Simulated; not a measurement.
# CrKRb2F6, a composed functional: a self-consistent calculation at fixed positions

Program: an electronic-structure code (development build), plane waves with its own PAW datasets. The cell is a known structure type with other elements put in, at an estimated volume. It was generated, and needn't be a real material.

## Input

Lengths are in Å, energies in eV and positions fractional. Keys for the starting density, mixing and convergence are left out.

```yaml
crystal:
  lattice:
    - [0.0, 4.486652, 4.486652]
    - [4.486652, 0.0, 4.486652]
    - [4.486652, 4.486652, 0.0]
  atoms:
    - { symbol: Cr, position: [0.0, 0.0, 0.0] }
    - { symbol: K, position: [0.5, 0.5, 0.5] }
    - { symbol: Rb, position: [0.25, 0.25, 0.25] }
    - { symbol: Rb, position: [0.75, 0.75, 0.75] }
    - { symbol: F, position: [0.773, 0.227, 0.227] }
    - { symbol: F, position: [0.227, 0.773, 0.227] }
    - { symbol: F, position: [0.227, 0.773, 0.773] }
    - { symbol: F, position: [0.773, 0.227, 0.773] }
    - { symbol: F, position: [0.227, 0.227, 0.773] }
    - { symbol: F, position: [0.773, 0.773, 0.227] }
kpoints:
  mp_grid: { grid: [4, 4, 4], shift: [0.0, 0.0, 0.0] }
magnetization:
  spin_polarized: false
scf:
  occupations: { method: fermi_dirac }
  lower_state_search: "off"
hamiltonian:
  pseudopotentials: { kind: paw }
  xc: { exchange: rpbe, correlation: lda }
basis:
  ecutwfc: 420
```

## Result

- Free energy: -16531.7658 eV per cell, -1653.1766 eV per atom (its zero depends on the PAW datasets)
- Energy extrapolated to zero smearing: -16531.5589 eV per cell
- Valence electrons: 83
- k-points at the start of the run: 8
- Spin: not polarised

Electrons near each atom are the smooth valence density's integral over a sphere (radii in Å: Cr 1.40, K 1.40, Rb 1.40, F 0.96). The spheres may overlap, only waves up to 11 Å⁻¹ are summed, and the values aren't ionic charges.

| Atom | Electrons |
|---|---|
| Cr 1 | 13.34 |
| K 2 | 7.98 |
| Rb 3 | 7.46 |
| Rb 4 | 7.46 |
| F 5 | 6.71 |
| F 6 | 6.71 |
| F 7 | 6.71 |
| F 8 | 6.71 |
| F 9 | 6.71 |
| F 10 | 6.71 |

Long-wave Fourier components of the smooth valence density, as its integral over the cell times exp(-iG·r), in electrons:

| h k l | d, Å | Re | Im |
|---|---|---|---|
| 0 1 0 | 5.181 | 10.3 | 0.00 |
| 1 0 0 | 5.181 | 10.3 | 0.00 |
| 0 0 1 | 5.181 | 10.3 | 0.00 |
| 1 1 1 | 5.181 | 10.3 | 0.00 |
| 0 1 1 | 4.487 | 19.1 | 0.00 |
| 1 0 1 | 4.487 | 19.1 | 0.00 |
| 1 1 0 | 4.487 | 19.1 | 0.00 |
| 1 1 2 | 3.172 | 13.4 | 0.00 |
| 1 -1 0 | 3.172 | 13.4 | 0.00 |
| 0 1 -1 | 3.172 | 13.4 | 0.00 |
| 1 0 -1 | 3.172 | 13.4 | 0.00 |
| 1 2 1 | 3.172 | 13.4 | 0.00 |
| 2 1 1 | 3.172 | 13.4 | 0.00 |
| 0 1 2 | 2.706 | 2.61 | 0.00 |

This state isn't known to be the ground state.
